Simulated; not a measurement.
# Re8Sc4, PBE: a self-consistent calculation at fixed positions

Program: an electronic-structure code (development build), plane waves with its own PAW datasets. The cell is a slab in vacuum. It was generated, and needn't be a real material.

## Input

Lengths are in Å, energies in eV and positions fractional. Keys for the starting density, mixing and convergence are left out.

```yaml
crystal:
  lattice:
    - [5.329286, 0.0, 0.0]
    - [-0.016074, 8.644613, 0.0]
    - [0.0, 0.0, 12.226204]
  atoms:
    - { symbol: Re, position: [0.722115, 0.012634, 0.193268] }
    - { symbol: Re, position: [0.762812, 0.502696, 0.1992] }
    - { symbol: Sc, position: [0.276013, 0.061387, 0.313955] }
    - { symbol: Sc, position: [0.190501, 0.560875, 0.047779] }
    - { symbol: Sc, position: [0.236295, 0.446572, 0.296752] }
    - { symbol: Sc, position: [0.290177, 0.923823, 0.068812] }
    - { symbol: Re, position: [0.467231, 0.244251, 0.126614] }
    - { symbol: Re, position: [0.480429, 0.762971, 0.245339] }
    - { symbol: Re, position: [0.755729, 0.25494, 0.335173] }
    - { symbol: Re, position: [0.987401, 0.745161, 0.260253] }
    - { symbol: Re, position: [0.989786, 0.250771, 0.129922] }
    - { symbol: Re, position: [0.719281, 0.754334, 0.061716] }
kpoints:
  mp_grid: { grid: [4, 2, 1], shift: [0.0, 0.5, 0.0] }
magnetization:
  spin_polarized: false
scf:
  occupations: { method: fermi_dirac }
  lower_state_search: "off"
hamiltonian:
  pseudopotentials: { kind: paw }
  xc: pbe
basis:
  ecutwfc: 420
```

## Result

- Free energy: -95474.8687 eV per cell, -7956.2391 eV per atom (its zero depends on the PAW datasets)
- Energy extrapolated to zero smearing: -95474.5320 eV per cell
- Valence electrons: 164
- k-points at the start of the run: 4
- Spin: not polarised

Electrons near each atom are the smooth valence density's integral over a sphere (radii in Å: Re 1.40, Sc 1.40). The spheres may overlap, only waves up to 11 Å⁻¹ are summed, and the values aren't ionic charges.

| Atom | Electrons |
|---|---|
| Re 1 | 13.76 |
| Re 2 | 13.70 |
| Sc 3 | 9.47 |
| Sc 4 | 9.37 |
| Sc 5 | 9.52 |
| Sc 6 | 9.57 |
| Re 7 | 13.61 |
| Re 8 | 13.73 |
| Re 9 | 13.40 |
| Re 10 | 13.60 |
| Re 11 | 13.64 |
| Re 12 | 13.55 |

Long-wave Fourier components of the smooth valence density, as its integral over the cell times exp(-iG·r), in electrons:

| h k l | d, Å | Re | Im |
|---|---|---|---|
| 0 0 1 | 12.226 | 47.5 | -122 |
| 0 1 0 | 8.645 | 0.48 | 0.39 |
| 0 1 1 | 7.059 | -3.45 | 8.62 |
| 0 1 -1 | 7.059 | 3.05 | 10.6 |
| 0 0 2 | 6.113 | -44.4 | -39.3 |
| 1 0 0 | 5.329 | -2.50 | 11.8 |
| 0 1 2 | 4.991 | 2.57 | 0.41 |
| 0 1 -2 | 4.991 | -2.67 | 3.87 |
| 1 0 1 | 4.885 | 10.3 | 3.47 |
| 1 0 -1 | 4.885 | -15.3 | 0.07 |
| 1 -1 0 | 4.540 | -11.8 | 1.93 |
| 1 1 0 | 4.533 | -10.8 | -2.38 |
| 0 2 0 | 4.322 | -21.8 | -0.03 |
| 1 -1 1 | 4.256 | 3.51 | 14.3 |

This state isn't known to be the ground state.
